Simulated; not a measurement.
# F6CrK2, LDA +U: a self-consistent calculation at fixed positions

Program: an electronic-structure code (development build), plane waves with its own PAW datasets. The cell is a known structure type with other elements put in, at an estimated volume. It was generated, and needn't be a real material.

## Input

Lengths are in Å, energies in eV and positions fractional. Keys for the starting density, mixing and convergence are left out.

```yaml
crystal:
  lattice:
    - [5.738011, 0.0, 0.0]
    - [-2.869005, 4.969268, 0.0]
    - [0.0, 0.0, 4.674747]
  atoms:
    - { symbol: F, position: [0.156, 0.844, 0.244] }
    - { symbol: F, position: [0.156, 0.312, 0.244] }
    - { symbol: F, position: [0.688, 0.844, 0.244] }
    - { symbol: F, position: [0.844, 0.156, 0.756] }
    - { symbol: F, position: [0.312, 0.156, 0.756] }
    - { symbol: F, position: [0.844, 0.688, 0.756] }
    - { symbol: Cr, position: [0.0, 0.0, 0.0] }
    - { symbol: K, position: [0.3333, 0.6667, 0.7] }
    - { symbol: K, position: [0.6667, 0.3333, 0.3] }
kpoints:
  mp_grid: { grid: [4, 4, 4], shift: [0.0, 0.0, 0.5] }
magnetization:
  spin_polarized: true
scf:
  occupations: { method: fermi_dirac, width: 0.0156 }
hamiltonian:
  pseudopotentials: { kind: paw }
  xc: lda
  hubbard:
    projectors: all-electron-ortho-atomic
    sites: [{ species: Cr, l: d, u_eff: 2.53 }]
    double_counting: amf
basis:
  ecutwfc: 420
```

## Result

- Free energy: -11085.7346 eV per cell, -1231.7483 eV per atom (its zero depends on the PAW datasets)
- Energy extrapolated to zero smearing: -11085.7346 eV per cell
- Valence electrons: 74
- k-points at the start of the run: 20
- Spin: collinear
- Total spin moment of the cell: about 2.0 μB

Electrons near each atom are the smooth valence density's integral over a sphere (radii in Å: F 0.96, Cr 1.40, K 1.40). The spheres may overlap, only waves up to 11 Å⁻¹ are summed, and the values aren't ionic charges. The spin moments are the program's own, from other spheres that don't overlap.

| Atom | Electrons | Spin moment, μB |
|---|---|---|
| F 1 | 6.64 | 0.03 |
| F 2 | 6.64 | 0.03 |
| F 3 | 6.64 | 0.03 |
| F 4 | 6.64 | 0.03 |
| F 5 | 6.64 | 0.03 |
| F 6 | 6.64 | 0.03 |
| Cr 7 | 14.11 | 1.51 |
| K 8 | 7.81 | 0.00 |
| K 9 | 7.81 | 0.00 |

Eigenvalues of the Hubbard occupation matrices (spin up; spin down):

- Cr 7 3d: 0.26 0.33 0.33 0.98 0.98; 0.18 0.18 0.24 0.31 0.31

Long-wave Fourier components of the smooth valence density, as the integral over the cell of the density times exp(-iG·r), in electrons:

| h k l | d, Å | Re | Im |
|---|---|---|---|
| 1 0 0 | 4.969 | 14.0 | 0.00 |
| 0 1 0 | 4.969 | 14.0 | 0.00 |
| 1 -1 0 | 4.969 | 14.0 | 0.00 |
| 0 0 1 | 4.675 | 8.50 | 0.00 |
| 0 1 1 | 3.405 | 11.1 | 0.00 |
| 0 1 -1 | 3.405 | 12.5 | 0.00 |
| 1 0 1 | 3.405 | 12.5 | 0.00 |
| 1 0 -1 | 3.405 | 11.1 | 0.00 |
| 1 -1 1 | 3.405 | 11.1 | 0.00 |
| 1 -1 -1 | 3.405 | 12.5 | 0.00 |
| 1 1 0 | 2.869 | 8.22 | 0.00 |
| 1 -2 0 | 2.869 | 8.22 | 0.00 |
| 2 -1 0 | 2.869 | 8.22 | 0.00 |
| 2 0 0 | 2.485 | -10.4 | 0.00 |

This state isn't known to be the ground state.
